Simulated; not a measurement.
# DyV2O8K3, r2SCAN: a self-consistent calculation at fixed positions

Program: an electronic-structure code (development build), plane waves with its own PAW datasets. The cell is strained, with displaced atoms. It was generated, and needn't be a real material.

## Input

Lengths are in Å, energies in eV and positions fractional. Keys for the starting density, mixing and convergence are left out.

```yaml
crystal:
  lattice:
    - [5.97524117, 0.12078843, -0.00780757]
    - [-2.88301464, 5.1231334, -0.03438785]
    - [-0.0100607, -0.05697511, 7.85430107]
  atoms:
    - { symbol: Dy, position: [0.99988306, 0.99412298, 0.50183936] }
    - { symbol: V, position: [0.68276838, 0.33522972, 0.75194963] }
    - { symbol: V, position: [0.3321022, 0.66895591, 0.2449924] }
    - { symbol: O, position: [0.66209423, 0.3283738, 0.95809042] }
    - { symbol: O, position: [0.34555442, 0.67099918, 0.04622845] }
    - { symbol: O, position: [0.3495861, 0.18412578, 0.67871378] }
    - { symbol: O, position: [0.82986238, 0.17782453, 0.6749456] }
    - { symbol: O, position: [0.81718557, 0.64293341, 0.6765303] }
    - { symbol: O, position: [0.17774726, 0.34495183, 0.32295529] }
    - { symbol: O, position: [0.18089376, 0.82254875, 0.32305756] }
    - { symbol: O, position: [0.64907039, 0.82195159, 0.32771835] }
    - { symbol: K, position: [0.66544927, 0.33882794, 0.2978982] }
    - { symbol: K, position: [0.33837842, 0.66554428, 0.70916441] }
    - { symbol: K, position: [0.99611445, 0.00397546, 0.99461381] }
kpoints:
  mp_grid: { grid: [4, 4, 3], shift: [0.5, 0.5, 0.0] }
magnetization:
  spin_polarized: false
scf:
  occupations: { method: fermi_dirac }
  lower_state_search: standard
hamiltonian:
  pseudopotentials: { kind: paw }
  xc: r2scan
basis:
  ecutwfc: 500
```

## Result

- Free energy: -25640.4669 eV per cell, -1831.4619 eV per atom (its zero depends on the PAW datasets)
- Energy extrapolated to zero smearing: -25640.3358 eV per cell
- Valence electrons: 121
- k-points at the start of the run: 24
- Spin: not polarised

Electrons near each atom are the smooth valence density's integral over a sphere (radii in Å: Dy 1.40, V 1.40, O 0.95, K 1.40). The spheres may overlap, only waves up to 11 Å⁻¹ are summed, and the values aren't ionic charges.

| Atom | Electrons |
|---|---|
| Dy 1 | 17.82 |
| V 2 | 15.00 |
| V 3 | 15.15 |
| O 4 | 5.75 |
| O 5 | 5.84 |
| O 6 | 5.67 |
| O 7 | 5.81 |
| O 8 | 5.76 |
| O 9 | 5.70 |
| O 10 | 5.80 |
| O 11 | 5.71 |
| K 12 | 7.84 |
| K 13 | 7.84 |
| K 14 | 7.78 |

Long-wave Fourier components of the smooth valence density, as its integral over the cell times exp(-iG·r), in electrons:

| h k l | d, Å | Re | Im |
|---|---|---|---|
| 0 0 1 | 7.854 | -18.6 | 0.46 |
| 1 0 0 | 5.266 | 3.60 | 0.71 |
| 0 1 0 | 5.180 | 3.17 | 0.25 |
| 1 -1 0 | 5.086 | 3.96 | 0.50 |
| 1 0 -1 | 4.393 | 4.85 | -1.52 |
| 1 0 1 | 4.355 | -33.2 | 1.03 |
| 0 1 -1 | 4.353 | -32.2 | -0.30 |
| 0 1 1 | 4.295 | 5.29 | -0.46 |
| 1 -1 1 | 4.279 | 3.29 | 1.16 |
| 1 -1 -1 | 4.258 | -31.4 | 0.95 |
| 0 0 2 | 3.927 | -18.6 | 0.12 |
| 1 0 -2 | 3.162 | 26.6 | 0.60 |
| 0 1 -2 | 3.151 | 23.8 | -0.24 |
| 1 0 2 | 3.134 | 22.1 | 0.54 |

This state isn't known to be the ground state.
